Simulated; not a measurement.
# Tl8Sr4, a composed functional: a self-consistent calculation at fixed positions

Program: an electronic-structure code (development build), plane waves with its own PAW datasets. The cell is a slab in vacuum. It was generated, and needn't be a real material.

## Input

Lengths are in Å, energies in eV and positions fractional. Keys for the starting density, mixing and convergence are left out.

```yaml
crystal:
  lattice:
    - [11.611338, 0.0, 0.0]
    - [-0.175577, -7.090299, 0.0]
    - [0.0, 0.0, 15.229644]
  atoms:
    - { symbol: Tl, position: [0.99949, 0.507946, 0.383226] }
    - { symbol: Tl, position: [0.49555, 0.549892, 0.380355] }
    - { symbol: Sr, position: [0.049652, 0.544494, 0.095468] }
    - { symbol: Sr, position: [0.577862, 0.078215, 0.242348] }
    - { symbol: Sr, position: [0.446044, 0.571857, 0.129007] }
    - { symbol: Sr, position: [0.907665, 0.076037, 0.232847] }
    - { symbol: Tl, position: [0.241644, 0.350255, 0.027129] }
    - { symbol: Tl, position: [0.764478, 0.728315, 0.311183] }
    - { symbol: Tl, position: [0.247924, 0.550768, 0.226636] }
    - { symbol: Tl, position: [0.734734, 0.358445, 0.326613] }
    - { symbol: Tl, position: [0.253127, 0.742948, 0.040636] }
    - { symbol: Tl, position: [0.744823, 0.016955, 0.101285] }
kpoints:
  mp_grid: { grid: [2, 3, 1], shift: [0.0, 0.0, 0.0] }
magnetization:
  spin_polarized: false
scf:
  occupations: { method: fermi_dirac }
  lower_state_search: "off"
hamiltonian:
  pseudopotentials: { kind: paw }
  xc: { exchange: r2scan, correlation: pbe }
basis:
  ecutwfc: 500
```

## Result

- Free energy: -105862.6917 eV per cell, -8821.8910 eV per atom (its zero depends on the PAW datasets)
- Energy extrapolated to zero smearing: -105862.4747 eV per cell
- Valence electrons: 144
- k-points at the start of the run: 4
- Spin: not polarised

Electrons near each atom are the smooth valence density's integral over a sphere (radii in Å: Tl 1.40, Sr 1.40). The spheres may overlap, only waves up to 11 Å⁻¹ are summed, and the values aren't ionic charges.

| Atom | Electrons |
|---|---|
| Tl 1 | 11.17 |
| Tl 2 | 11.18 |
| Sr 3 | 8.10 |
| Sr 4 | 8.05 |
| Sr 5 | 8.11 |
| Sr 6 | 8.07 |
| Tl 7 | 11.35 |
| Tl 8 | 11.35 |
| Tl 9 | 11.36 |
| Tl 10 | 11.42 |
| Tl 11 | 11.40 |
| Tl 12 | 11.32 |

Long-wave Fourier components of the smooth valence density, as its integral over the cell times exp(-iG·r), in electrons:

| h k l | d, Å | Re | Im |
|---|---|---|---|
| 0 0 1 | 15.230 | 23.4 | -96.8 |
| 1 0 0 | 11.608 | -0.27 | 3.04 |
| 1 0 1 | 9.232 | 18.9 | -27.2 |
| 1 0 -1 | 9.232 | -15.4 | -31.1 |
| 0 0 2 | 7.615 | -14.0 | -2.33 |
| 0 1 0 | 7.090 | -38.5 | 9.29 |
| 0 1 1 | 6.428 | 16.0 | 25.1 |
| 0 1 -1 | 6.428 | 4.55 | -21.0 |
| 1 0 2 | 6.367 | -17.8 | -29.8 |
| 1 0 -2 | 6.367 | 25.8 | -29.1 |
| 1 -1 0 | 6.119 | -11.6 | 34.6 |
| 1 1 0 | 5.985 | 8.46 | 29.2 |
| 2 0 0 | 5.804 | -24.2 | -0.16 |
| 1 -1 1 | 5.678 | 15.3 | 31.4 |

This state isn't known to be the ground state.
